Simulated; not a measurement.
# Mo2Ta2N, PBE with spin-orbit coupling: a self-consistent calculation at fixed positions

Program: an electronic-structure code (development build), plane waves with its own PAW datasets. The cell is a crystal's, with a point defect. It was generated, and needn't be a real material.

## Input

Lengths are in Å, energies in eV and positions fractional. Keys for the starting density, mixing and convergence are left out.

```yaml
crystal:
  lattice:
    - [3.187397, -0.004705, -0.028191]
    - [-0.004705, 3.186192, -0.026157]
    - [-0.071371, -0.06622, 7.967402]
  atoms:
    - { symbol: Mo, position: [0.972297, 0.459917, 0.884172], spin: 2, spin_axis: [-0.00896, -0.00831, 0.99993] }
    - { symbol: Mo, position: [0.537311, 0.950464, 0.121803], spin: 2, spin_axis: [-0.00896, -0.00831, 0.99993] }
    - { symbol: Ta, position: [0.038668, 0.518037, 0.347322] }
    - { symbol: Ta, position: [0.568944, 0.979229, 0.679339] }
    - { symbol: "N", position: [0.965983, 0.520296, 0.623651] }
kpoints:
  mp_grid: { grid: [6, 6, 3], shift: [0.0, 0.0, 0.5] }
magnetization:
  noncollinear: true
  spin_orbit: true
scf:
  occupations: { method: cold, width: 0.1803 }
hamiltonian:
  pseudopotentials: { kind: paw_fr }
  xc: pbe
basis:
  ecutwfc: 420
```

## Result

- Free energy: -30208.0599 eV per cell, -6041.6120 eV per atom (its zero depends on the PAW datasets)
- Energy extrapolated to zero smearing: -30208.0568 eV per cell
- Valence electrons: 59
- k-points at the start of the run: 108
- Spin: spinor wavefunctions, with every site's spin moment under 0.01 μB

Electrons near each atom are the smooth valence density's integral over a sphere (radii in Å: Mo 1.40, Ta 1.40, N 1.02). The spheres may overlap, only waves up to 11 Å⁻¹ are summed, and the values aren't ionic charges.

| Atom | Electrons |
|---|---|
| Mo 1 | 12.87 |
| Mo 2 | 12.55 |
| Ta 3 | 11.09 |
| Ta 4 | 11.55 |
| N 5 | 5.07 |

Long-wave Fourier components of the smooth valence density, as its integral over the cell times exp(-iG·r), in electrons:

| h k l | d, Å | Re | Im |
|---|---|---|---|
| 0 0 1 | 7.966 | 3.74 | 3.89 |
| 0 0 2 | 3.983 | -6.89 | -2.51 |
| 1 0 0 | 3.187 | 3.92 | 5.48 |
| 0 1 0 | 3.186 | -3.57 | 2.67 |
| 1 0 -1 | 2.977 | 0.84 | -0.48 |
| 0 1 -1 | 2.975 | 0.53 | 0.35 |
| 0 1 1 | 2.941 | 5.37 | -2.02 |
| 1 0 1 | 2.941 | -7.00 | 3.42 |
| 0 0 3 | 2.655 | 4.43 | -0.05 |
| 1 0 -2 | 2.510 | -2.04 | -18.4 |
| 0 1 -2 | 2.508 | -5.82 | 16.9 |
| 0 1 2 | 2.468 | 1.75 | -17.9 |
| 1 0 2 | 2.467 | 5.44 | 16.2 |
| 1 -1 0 | 2.257 | -20.1 | 5.22 |

This state isn't known to be the ground state.
